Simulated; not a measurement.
# O6H5Y2, r2SCAN: a self-consistent calculation at fixed positions

Program: an electronic-structure code (development build), plane waves with its own PAW datasets. The cell is a crystal's, with a point defect. It was generated, and needn't be a real material.

## Input

Lengths are in Å, energies in eV and positions fractional. Keys for the starting density, mixing and convergence are left out.

```yaml
crystal:
  lattice:
    - [6.393883, 0.029828, -0.007247]
    - [-3.17111, 5.479389, 0.009455]
    - [-0.004102, 0.003811, 3.644461]
  atoms:
    - { symbol: O, position: [0.402059, 0.32019, 0.258321] }
    - { symbol: O, position: [0.071124, 0.372478, 0.730206] }
    - { symbol: O, position: [0.695205, 0.086204, 0.227225] }
    - { symbol: O, position: [0.598243, 0.681962, 0.734254] }
    - { symbol: O, position: [0.902597, 0.58481, 0.260241] }
    - { symbol: O, position: [0.292825, 0.908591, 0.783625] }
    - { symbol: H, position: [0.259011, 0.142611, 0.240685] }
    - { symbol: H, position: [0.10534, 0.261854, 0.732705] }
    - { symbol: H, position: [0.853543, 0.119618, 0.228863] }
    - { symbol: H, position: [0.872221, 0.731627, 0.241706] }
    - { symbol: H, position: [0.127111, 0.883424, 0.760871] }
    - { symbol: "Y", position: [0.334682, 0.661048, 0.242098] }
    - { symbol: "Y", position: [0.67105, 0.3245, 0.759605] }
kpoints:
  mp_grid: { grid: [3, 4, 5], shift: [0.5, 0.5, 0.5] }
magnetization:
  spin_polarized: false
scf:
  occupations: { method: fermi_dirac }
  lower_state_search: "off"
hamiltonian:
  pseudopotentials: { kind: paw }
  xc: r2scan
basis:
  ecutwfc: 500
```

## Result

- Free energy: -11219.9750 eV per cell, -863.0750 eV per atom (its zero depends on the PAW datasets)
- Energy extrapolated to zero smearing: -11219.8839 eV per cell
- Valence electrons: 63
- k-points at the start of the run: 30
- Spin: not polarised

Electrons near each atom are the smooth valence density's integral over a sphere (radii in Å: O 0.95, H 0.66, Y 1.40). The spheres may overlap, only waves up to 11 Å⁻¹ are summed, and the values aren't ionic charges.

| Atom | Electrons |
|---|---|
| O 1 | 5.78 |
| O 2 | 6.01 |
| O 3 | 5.90 |
| O 4 | 5.48 |
| O 5 | 5.81 |
| O 6 | 5.83 |
| H 7 | 0.89 |
| H 8 | 1.50 |
| H 9 | 1.18 |
| H 10 | 0.88 |
| H 11 | 0.99 |
| Y 12 | 8.69 |
| Y 13 | 8.74 |

Long-wave Fourier components of the smooth valence density, as its integral over the cell times exp(-iG·r), in electrons:

| h k l | d, Å | Re | Im |
|---|---|---|---|
| 1 0 0 | 5.549 | -9.03 | 0.24 |
| 1 -1 0 | 5.504 | -10.2 | 0.19 |
| 0 1 0 | 5.494 | -10.7 | -1.98 |
| 0 0 1 | 3.644 | 0.88 | -0.66 |
| 2 -1 0 | 3.197 | -0.70 | -1.44 |
| 1 1 0 | 3.191 | 2.40 | -1.82 |
| 1 -2 0 | 3.165 | -1.44 | -0.72 |
| 1 0 -1 | 3.047 | -0.67 | -1.36 |
| 1 0 1 | 3.045 | -1.19 | 0.86 |
| 1 -1 -1 | 3.043 | -3.52 | -0.33 |
| 0 1 1 | 3.040 | 3.85 | 1.07 |
| 1 -1 1 | 3.034 | -0.17 | -1.08 |
| 0 1 -1 | 3.034 | 0.39 | -0.62 |
| 2 0 0 | 2.774 | -5.67 | 0.41 |

This state isn't known to be the ground state.
